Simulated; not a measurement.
# Ag2Hg2Re2S6, r2SCAN: a self-consistent calculation at fixed positions

Program: an electronic-structure code (development build), plane waves with its own PAW datasets. The cell is a known structure type with other elements put in, at an estimated volume. It was generated, and needn't be a real material.

## Input

Lengths are in Å, energies in eV and positions fractional. Keys for the starting density, mixing and convergence are left out.

```yaml
crystal:
  lattice:
    - [-7.628953, 0.0, 0.0]
    - [-1.39331, -5.5673, 2.966303]
    - [-1.39331, 5.5673, 2.966303]
  atoms:
    - { symbol: Ag, position: [0.75, 0.9779, 0.0221] }
    - { symbol: Ag, position: [0.25, 0.0221, 0.9779] }
    - { symbol: Hg, position: [0.2109, 0.7083, 0.3415] }
    - { symbol: Hg, position: [0.7109, 0.3415, 0.7083] }
    - { symbol: Re, position: [0.7126, 0.6672, 0.3718] }
    - { symbol: Re, position: [0.2126, 0.3718, 0.6672] }
    - { symbol: S, position: [0.5786, 0.4229, 0.4407] }
    - { symbol: S, position: [0.0786, 0.4407, 0.4229] }
    - { symbol: S, position: [0.0172, 0.1856, 0.7538] }
    - { symbol: S, position: [0.5172, 0.7538, 0.1856] }
    - { symbol: S, position: [0.5631, 0.0225, 0.7669] }
    - { symbol: S, position: [0.0631, 0.7669, 0.0225] }
kpoints:
  mp_grid: { grid: [3, 4, 4], shift: [0.0, 0.0, 0.0] }
magnetization:
  spin_polarized: false
scf:
  occupations: { method: fermi_dirac, width: 0.0567 }
  lower_state_search: "off"
hamiltonian:
  pseudopotentials: { kind: paw }
  xc: r2scan
basis:
  ecutwfc: 500
```

## Result

- Free energy: -70056.8897 eV per cell, -5838.0741 eV per atom (its zero depends on the PAW datasets)
- Energy extrapolated to zero smearing: -70056.8477 eV per cell
- Valence electrons: 144
- k-points at the start of the run: 17
- Spin: not polarised

Electrons near each atom are the smooth valence density's integral over a sphere (radii in Å: Ag 1.40, Hg 1.40, Re 1.40, S 1.32). The spheres may overlap, only waves up to 11 Å⁻¹ are summed, and the values aren't ionic charges.

| Atom | Electrons |
|---|---|
| Ag 1 | 18.05 |
| Ag 2 | 18.05 |
| Hg 3 | 18.69 |
| Hg 4 | 18.69 |
| Re 5 | 13.81 |
| Re 6 | 13.81 |
| S 7 | 5.54 |
| S 8 | 5.54 |
| S 9 | 5.48 |
| S 10 | 5.48 |
| S 11 | 5.52 |
| S 12 | 5.52 |

Long-wave Fourier components of the smooth valence density, as its integral over the cell times exp(-iG·r), in electrons:

| h k l | d, Å | Re | Im |
|---|---|---|---|
| 0 1 -1 | 5.567 | 2.61 | 0.00 |
| 0 0 1 | 5.236 | 3.22 | 4.41 |
| 0 1 0 | 5.236 | 3.22 | 4.41 |
| 1 0 1 | 5.220 | -5.99 | 1.51 |
| 1 1 0 | 5.220 | 5.99 | -1.51 |
| 1 1 -1 | 4.334 | -8.23 | 2.70 |
| 1 -1 1 | 4.334 | 8.23 | -2.70 |
| 1 0 -1 | 3.576 | 8.15 | 0.83 |
| 1 -1 0 | 3.576 | -8.15 | -0.83 |
| 2 0 1 | 3.561 | -5.83 | 10.7 |
| 2 1 0 | 3.561 | -5.83 | 10.7 |
| 2 0 0 | 3.453 | -54.3 | -33.2 |
| 0 1 -2 | 3.147 | 52.8 | 11.5 |
| 0 2 -1 | 3.147 | 52.8 | -11.5 |

This state isn't known to be the ground state.
